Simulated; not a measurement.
# N4Si4C4, PBE: a self-consistent calculation at fixed positions

Program: an electronic-structure code (development build), plane waves with its own PAW datasets. The cell is strained, with displaced atoms. It was generated, and needn't be a real material.

## Input

Lengths are in Å, energies in eV and positions fractional. Keys for the starting density, mixing and convergence are left out.

```yaml
crystal:
  lattice:
    - [-2.20191, 4.31478, 2.14614]
    - [2.181895, -2.1942, 4.345886]
    - [2.167748, 2.148258, -0.015898]
  atoms:
    - { symbol: "N", position: [0.148376, 0.199362, 0.391535] }
    - { symbol: "N", position: [0.089764, 0.695368, 0.985836] }
    - { symbol: "N", position: [0.625634, 0.93955, 0.139563] }
    - { symbol: "N", position: [0.613678, 0.436004, 0.683338] }
    - { symbol: Si, position: [0.968663, 0.975143, 0.006288] }
    - { symbol: Si, position: [0.981415, 0.528921, 0.5124] }
    - { symbol: Si, position: [0.501434, 0.745906, 0.705713] }
    - { symbol: Si, position: [0.516637, 0.259204, 0.22889] }
    - { symbol: C, position: [0.380266, 0.588167, 0.28602] }
    - { symbol: C, position: [0.377787, 0.05382, 0.780027] }
    - { symbol: C, position: [0.876791, 0.32726, 0.99561] }
    - { symbol: C, position: [0.805105, 0.790081, 0.563642] }
kpoints:
  mp_grid: { grid: [4, 4, 6], shift: [0.0, 0.0, 0.0] }
magnetization:
  spin_polarized: false
scf:
  occupations: { method: fermi_dirac }
  lower_state_search: "off"
hamiltonian:
  pseudopotentials: { kind: paw }
  xc: pbe
basis:
  ecutwfc: 420
```

## Result

- Free energy: -5054.7602 eV per cell, -421.2300 eV per atom (its zero depends on the PAW datasets)
- Energy extrapolated to zero smearing: -5054.6920 eV per cell
- Valence electrons: 52
- k-points at the start of the run: 52
- Spin: not polarised

Electrons near each atom are the smooth valence density's integral over a sphere (radii in Å: N 1.02, Si 1.40, C 1.06). The spheres may overlap, only waves up to 11 Å⁻¹ are summed, and the values aren't ionic charges.

| Atom | Electrons |
|---|---|
| N 1 | 4.93 |
| N 2 | 5.31 |
| N 3 | 5.27 |
| N 4 | 5.29 |
| Si 5 | 5.99 |
| Si 6 | 6.43 |
| Si 7 | 7.17 |
| Si 8 | 6.32 |
| C 9 | 4.27 |
| C 10 | 4.10 |
| C 11 | 4.27 |
| C 12 | 4.69 |

Long-wave Fourier components of the smooth valence density, as its integral over the cell times exp(-iG·r), in electrons:

| h k l | d, Å | Re | Im |
|---|---|---|---|
| 0 1 0 | 5.247 | -0.75 | 1.78 |
| 1 0 0 | 5.008 | -1.46 | 2.11 |
| 1 -1 0 | 4.003 | 0.46 | -0.69 |
| 1 1 0 | 3.334 | -2.22 | -0.14 |
| 0 0 1 | 2.930 | 1.33 | -0.18 |
| 1 0 1 | 2.908 | -0.52 | -0.48 |
| 0 2 0 | 2.623 | -1.21 | 0.19 |
| 0 1 1 | 2.612 | 1.20 | 0.04 |
| 1 -1 1 | 2.609 | -1.03 | -0.36 |
| 1 -2 0 | 2.519 | 2.31 | 3.67 |
| 0 1 -1 | 2.508 | 2.01 | 3.35 |
| 2 0 0 | 2.504 | 1.84 | -3.62 |
| 1 1 1 | 2.483 | 3.51 | 4.06 |
| 2 -1 0 | 2.438 | -1.36 | -0.92 |

This state isn't known to be the ground state.
